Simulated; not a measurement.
# Si2ErPd2, PBE: a self-consistent calculation at fixed positions

Program: an electronic-structure code (development build), plane waves with its own PAW datasets. The cell is strained, with displaced atoms. It was generated, and needn't be a real material.

## Input

Lengths are in Å, energies in eV and positions fractional. Keys for the starting density, mixing and convergence are left out.

```yaml
crystal:
  lattice:
    - [0.000116, 4.005672, -0.017493]
    - [4.031803, 0.000116, -0.002471]
    - [2.01895, 2.024062, -4.889402]
  atoms:
    - { symbol: Si, position: [0.43023, 0.39236, 0.22772] }
    - { symbol: Si, position: [0.591302, 0.581258, 0.78556] }
    - { symbol: Er, position: [0.99517, 0.958477, 0.05048] }
    - { symbol: Pd, position: [0.74421, 0.253375, 0.487253] }
    - { symbol: Pd, position: [0.223074, 0.768867, 0.510534] }
  symmetry: { detect: false, time_reversal: true }
kpoints:
  mp_grid: { grid: [5, 5, 4], shift: [0.5, 0.5, 0.5] }
magnetization:
  spin_polarized: true
scf:
  occupations: { method: fermi_dirac }
  lower_state_search: "off"
hamiltonian:
  pseudopotentials: { kind: paw }
  xc: pbe
basis:
  ecutwfc: 420
```

## Result

- Free energy: -27308.1195 eV per cell, -5461.6239 eV per atom (its zero depends on the PAW datasets)
- Energy extrapolated to zero smearing: -27308.0383 eV per cell
- Valence electrons: 66
- k-points at the start of the run: 50
- Spin: collinear
- Total spin moment of the cell: about 2.6 μB

Electrons near each atom are the smooth valence density's integral over a sphere (radii in Å: Si 1.40, Er 1.40, Pd 1.40). The spheres may overlap, only waves up to 11 Å⁻¹ are summed, and the values aren't ionic charges. The spin moments are the program's own, from other spheres that don't overlap.

| Atom | Electrons | Spin moment, μB |
|---|---|---|
| Si 1 | 4.15 | -0.01 |
| Si 2 | 3.88 | -0.01 |
| Er 3 | 20.03 | 2.61 |
| Pd 4 | 17.74 | 0.00 |
| Pd 5 | 17.68 | 0.00 |

Long-wave Fourier components of the smooth valence density, as the integral over the cell of the density times exp(-iG·r), in electrons:

| h k l | d, Å | Re | Im |
|---|---|---|---|
| 0 0 1 | 4.879 | -11.8 | -5.99 |
| 0 1 1 | 3.728 | 10.6 | -0.81 |
| 0 1 0 | 3.725 | 14.2 | 3.90 |
| 1 0 1 | 3.717 | 13.6 | -4.36 |
| 1 0 0 | 3.694 | 15.0 | 0.88 |
| 1 1 1 | 2.842 | -6.53 | -1.32 |
| 1 -1 0 | 2.841 | -6.41 | -7.32 |
| 1 0 2 | 2.536 | 9.59 | -7.59 |
| 0 1 2 | 2.533 | 16.4 | -4.87 |
| 0 1 -1 | 2.530 | 11.6 | 6.99 |
| 1 0 -1 | 2.514 | 9.46 | 4.05 |
| 1 1 2 | 2.463 | 30.8 | -3.28 |
| 1 -1 1 | 2.461 | 29.7 | -3.02 |
| 1 -1 -1 | 2.450 | 31.3 | 4.19 |

This state isn't known to be the ground state. An open f shell has many self-consistent states, and a run often ends in a higher one.
